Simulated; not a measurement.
# F12Bi2Ag, a composed functional: a self-consistent calculation at fixed positions

Program: an electronic-structure code (development build), plane waves with its own PAW datasets. The cell is strained, with displaced atoms. It was generated, and needn't be a real material.

## Input

Lengths are in Å, energies in eV and positions fractional. Keys for the starting density, mixing and convergence are left out.

```yaml
crystal:
  lattice:
    - [5.240513, -0.000315, -0.004473]
    - [2.360567, 5.113018, 0.002175]
    - [0.160011, 2.323765, 8.716072]
  atoms:
    - { symbol: F, position: [0.33145, 0.244586, 0.223386] }
    - { symbol: F, position: [0.675137, 0.759287, 0.776398] }
    - { symbol: F, position: [0.127012, 0.791207, 0.284881] }
    - { symbol: F, position: [0.864894, 0.205736, 0.718518] }
    - { symbol: F, position: [0.695662, 0.764427, 0.129683] }
    - { symbol: F, position: [0.316557, 0.223928, 0.881867] }
    - { symbol: F, position: [0.775934, 0.23738, 0.370136] }
    - { symbol: F, position: [0.231671, 0.750843, 0.635479] }
    - { symbol: Bi, position: [0.722309, 0.027232, 0.220751] }
    - { symbol: Bi, position: [0.281161, 0.986355, 0.773851] }
    - { symbol: F, position: [0.684586, 0.771747, 0.425681] }
    - { symbol: F, position: [0.315156, 0.228849, 0.570769] }
    - { symbol: F, position: [0.81409, 0.238375, 0.04815] }
    - { symbol: F, position: [0.19248, 0.758277, 0.948996] }
    - { symbol: Ag, position: [0.49793, 0.497201, 0.504611] }
kpoints:
  mp_grid: { grid: [4, 4, 2], shift: [0.5, 0.5, 0.5] }
magnetization:
  spin_polarized: false
scf:
  occupations: { method: fermi_dirac }
  lower_state_search: "off"
hamiltonian:
  pseudopotentials: { kind: paw }
  xc: { exchange: pbe, correlation: lda }
basis:
  ecutwfc: 420
```

## Result

- Free energy: -42436.6435 eV per cell, -2829.1096 eV per atom (its zero depends on the PAW datasets)
- Energy extrapolated to zero smearing: -42436.5804 eV per cell
- Valence electrons: 133
- k-points at the start of the run: 16
- Spin: not polarised

Electrons near each atom are the smooth valence density's integral over a sphere (radii in Å: F 0.96, Bi 1.40, Ag 1.40). The spheres may overlap, only waves up to 11 Å⁻¹ are summed, and the values aren't ionic charges.

| Atom | Electrons |
|---|---|
| F 1 | 6.73 |
| F 2 | 6.71 |
| F 3 | 6.72 |
| F 4 | 6.71 |
| F 5 | 6.73 |
| F 6 | 6.73 |
| F 7 | 6.69 |
| F 8 | 6.69 |
| Bi 9 | 13.52 |
| Bi 10 | 13.41 |
| F 11 | 6.70 |
| F 12 | 6.72 |
| F 13 | 6.72 |
| F 14 | 6.69 |
| Ag 15 | 17.84 |

Long-wave Fourier components of the smooth valence density, as its integral over the cell times exp(-iG·r), in electrons:

| h k l | d, Å | Re | Im |
|---|---|---|---|
| 0 0 1 | 8.714 | -12.5 | 0.39 |
| 0 1 0 | 4.939 | 14.7 | -1.02 |
| 0 1 1 | 4.871 | 16.5 | -0.28 |
| 1 0 0 | 4.736 | -20.1 | 0.25 |
| 1 1 0 | 4.518 | 14.1 | 1.37 |
| 0 0 2 | 4.357 | -10.8 | -0.89 |
| 1 0 -1 | 4.339 | -9.65 | 1.30 |
| 1 1 1 | 4.272 | 10.8 | -0.22 |
| 1 0 1 | 4.003 | 40.4 | -0.73 |
| 0 1 -1 | 3.888 | 18.8 | -0.02 |
| 1 1 -1 | 3.792 | -36.8 | -0.49 |
| 0 1 2 | 3.789 | -35.6 | 0.12 |
| 1 1 2 | 3.392 | 19.4 | -0.83 |
| 1 0 -2 | 3.372 | -14.8 | -1.77 |

This state isn't known to be the ground state.
